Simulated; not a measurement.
# Ru2Si2Ho, r2SCAN +U with spin-orbit coupling: a self-consistent calculation at fixed positions

Program: an electronic-structure code (development build), plane waves with its own PAW datasets. The cell is strained, with displaced atoms. It was generated, and needn't be a real material.

## Input

Lengths are in Å, energies in eV and positions fractional. Keys for the starting density, mixing and convergence are left out.

```yaml
crystal:
  lattice:
    - [0.032886, 4.221932, -0.207043]
    - [4.249219, 0.032886, -0.069047]
    - [2.220248, 2.364883, -5.03313]
  atoms:
    - { symbol: Ru, position: [0.810072, 0.23531, 0.494942] }
    - { symbol: Ru, position: [0.196569, 0.744387, 0.51841] }
    - { symbol: Si, position: [0.347197, 0.35052, 0.262258] }
    - { symbol: Si, position: [0.615484, 0.591299, 0.697402] }
    - { symbol: Ho, position: [0.99141, 0.017166, 0.993453] }
kpoints:
  mp_grid: { grid: [5, 5, 4], shift: [0.0, 0.5, 0.5] }
magnetization:
  noncollinear: true
  spin_orbit: true
scf:
  occupations: { method: fermi_dirac, width: 0.1035 }
hamiltonian:
  pseudopotentials: { kind: paw_fr }
  xc: r2scan
  hubbard:
    projectors: all-electron-ortho-atomic
    sites: [{ species: Ho, l: f, u: 7.06, j: 0.87 }]
    double_counting: amf
basis:
  ecutwfc: 500
```

## Result

- Free energy: -24363.6622 eV per cell, -4872.7324 eV per atom (its zero depends on the PAW datasets)
- Energy extrapolated to zero smearing: -24363.6260 eV per cell
- Valence electrons: 61
- k-points at the start of the run: 50
- Spin: spinor wavefunctions, with every site's spin moment under 0.01 μB

Electrons near each atom are the smooth valence density's integral over a sphere (radii in Å: Ru 1.40, Si 1.40, Ho 1.40). The spheres may overlap, only waves up to 11 Å⁻¹ are summed, and the values aren't ionic charges.

| Atom | Electrons |
|---|---|
| Ru 1 | 15.72 |
| Ru 2 | 15.55 |
| Si 3 | 4.21 |
| Si 4 | 4.16 |
| Ho 5 | 18.64 |

Eigenvalues of the Hubbard occupation matrices (spin and orbital together):

- Ho 5 4f: 0.00 0.00 0.01 0.01 1.00 1.00 1.00 1.00 1.00 1.00 1.00 1.00 1.00 1.00

Long-wave Fourier components of the smooth valence density, as its integral over the cell times exp(-iG·r), in electrons:

| h k l | d, Å | Re | Im |
|---|---|---|---|
| 0 0 1 | 4.876 | -10.1 | 1.69 |
| 1 0 1 | 4.006 | 6.71 | 1.35 |
| 0 1 1 | 3.939 | 11.3 | -1.73 |
| 0 1 0 | 3.850 | 13.4 | -2.16 |
| 1 0 0 | 3.733 | 21.0 | 0.39 |
| 1 1 1 | 3.009 | -3.57 | 0.81 |
| 1 -1 0 | 2.969 | -2.61 | 3.53 |
| 1 0 2 | 2.702 | 17.2 | 1.80 |
| 1 1 2 | 2.672 | 28.8 | -0.70 |
| 0 1 2 | 2.621 | 16.2 | 0.15 |
| 1 -1 1 | 2.590 | 27.2 | 0.41 |
| 0 1 -1 | 2.543 | 13.3 | -1.55 |
| 1 -1 -1 | 2.485 | 25.2 | 0.80 |
| 1 1 0 | 2.462 | 26.0 | -0.08 |

A later search on this cell and these settings reached a state 812 meV per atom lower, so the state above isn't the ground state. An open f shell has many self-consistent states, and a run often ends in a higher one.
